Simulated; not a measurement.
# Pt8As16, PBE: a self-consistent calculation at fixed positions

Program: an electronic-structure code (development build), plane waves with its own PAW datasets. The cell is disordered. It was generated, and needn't be a real material.

## Input

Lengths are in Å, energies in eV and positions fractional. Keys for the starting density, mixing and convergence are left out.

```yaml
crystal:
  lattice:
    - [7.126196, 0.582947, -1.119759]
    - [0.72281, 7.022398, -1.222387]
    - [-0.865354, 1.549164, 8.50262]
  atoms:
    - { symbol: Pt, position: [0.871642, 0.720877, 0.085638] }
    - { symbol: Pt, position: [0.044668, 0.00662, 0.021367] }
    - { symbol: Pt, position: [0.863495, 0.933457, 0.413483] }
    - { symbol: Pt, position: [0.092964, 0.217478, 0.783531] }
    - { symbol: Pt, position: [0.656203, 0.187599, 0.159768] }
    - { symbol: Pt, position: [0.223197, 0.890417, 0.63091] }
    - { symbol: Pt, position: [0.601748, 0.260957, 0.459595] }
    - { symbol: Pt, position: [0.067883, 0.575811, 0.661123] }
    - { symbol: As, position: [0.959366, 0.297906, 0.471043] }
    - { symbol: As, position: [0.69558, 0.601093, 0.480561] }
    - { symbol: As, position: [0.173347, 0.530515, 0.981094] }
    - { symbol: As, position: [0.561809, 0.847719, 0.200173] }
    - { symbol: As, position: [0.765519, 0.831931, 0.702029] }
    - { symbol: As, position: [0.296655, 0.2217, 0.226563] }
    - { symbol: As, position: [0.531614, 0.617354, 0.976394] }
    - { symbol: As, position: [0.855498, 0.367937, 0.008726] }
    - { symbol: As, position: [0.479449, 0.934333, 0.462774] }
    - { symbol: As, position: [0.516739, 0.950496, 0.865262] }
    - { symbol: As, position: [0.324166, 0.220688, 0.593001] }
    - { symbol: As, position: [0.181363, 0.83042, 0.301164] }
    - { symbol: As, position: [0.431543, 0.543581, 0.23911] }
    - { symbol: As, position: [0.436567, 0.313189, 0.875111] }
    - { symbol: As, position: [0.733822, 0.179508, 0.770424] }
    - { symbol: As, position: [0.17734, 0.498237, 0.390733] }
kpoints:
  mp_grid: { grid: [3, 3, 2], shift: [0.5, 0.5, 0.0] }
magnetization:
  spin_polarized: false
scf:
  occupations: { method: methfessel_paxton, width: 0.2896 }
  lower_state_search: "off"
hamiltonian:
  pseudopotentials: { kind: paw }
  xc: pbe
basis:
  ecutwfc: 420
```

## Result

- Free energy: -177872.1168 eV per cell, -7411.3382 eV per atom (its zero depends on the PAW datasets)
- Energy extrapolated to zero smearing: -177872.1127 eV per cell
- Valence electrons: 384
- k-points at the start of the run: 10
- Spin: not polarised

Electrons near each atom are the smooth valence density's integral over a sphere (radii in Å: Pt 1.40, As 1.40). The spheres may overlap, only waves up to 11 Å⁻¹ are summed, and the values aren't ionic charges.

| Atom | Electrons |
|---|---|
| Pt 1 | 16.96 |
| Pt 2 | 16.89 |
| Pt 3 | 16.93 |
| Pt 4 | 17.06 |
| Pt 5 | 16.94 |
| Pt 6 | 16.93 |
| Pt 7 | 17.17 |
| Pt 8 | 17.00 |
| As 9 | 14.14 |
| As 10 | 14.18 |
| As 11 | 14.06 |
| As 12 | 14.20 |
| As 13 | 14.11 |
| As 14 | 14.00 |
| As 15 | 14.22 |
| As 16 | 14.09 |
| As 17 | 14.39 |
| As 18 | 14.10 |
| As 19 | 14.40 |
| As 20 | 14.18 |
| As 21 | 14.33 |
| As 22 | 14.34 |
| As 23 | 14.20 |
| As 24 | 14.23 |

Long-wave Fourier components of the smooth valence density, as its integral over the cell times exp(-iG·r), in electrons:

| h k l | d, Å | Re | Im |
|---|---|---|---|
| 0 0 1 | 8.432 | -9.67 | -7.45 |
| 0 1 0 | 7.005 | 12.3 | -14.3 |
| 1 0 0 | 6.877 | -6.72 | -0.26 |
| 1 0 -1 | 6.093 | -6.64 | -10.8 |
| 1 1 0 | 5.521 | -16.9 | 22.7 |
| 0 1 1 | 5.521 | 7.22 | 8.22 |
| 0 1 -1 | 5.265 | -31.3 | -8.61 |
| 1 1 -1 | 4.986 | 4.30 | 18.4 |
| 1 0 1 | 4.796 | 1.50 | 28.5 |
| 1 -1 0 | 4.461 | -3.27 | 8.73 |
| 1 1 1 | 4.323 | 22.3 | -23.6 |
| 1 -1 -1 | 4.287 | 15.6 | 17.8 |
| 0 0 2 | 4.216 | 22.8 | 3.43 |
| 1 0 -2 | 4.054 | 14.0 | 42.6 |

This state isn't known to be the ground state.
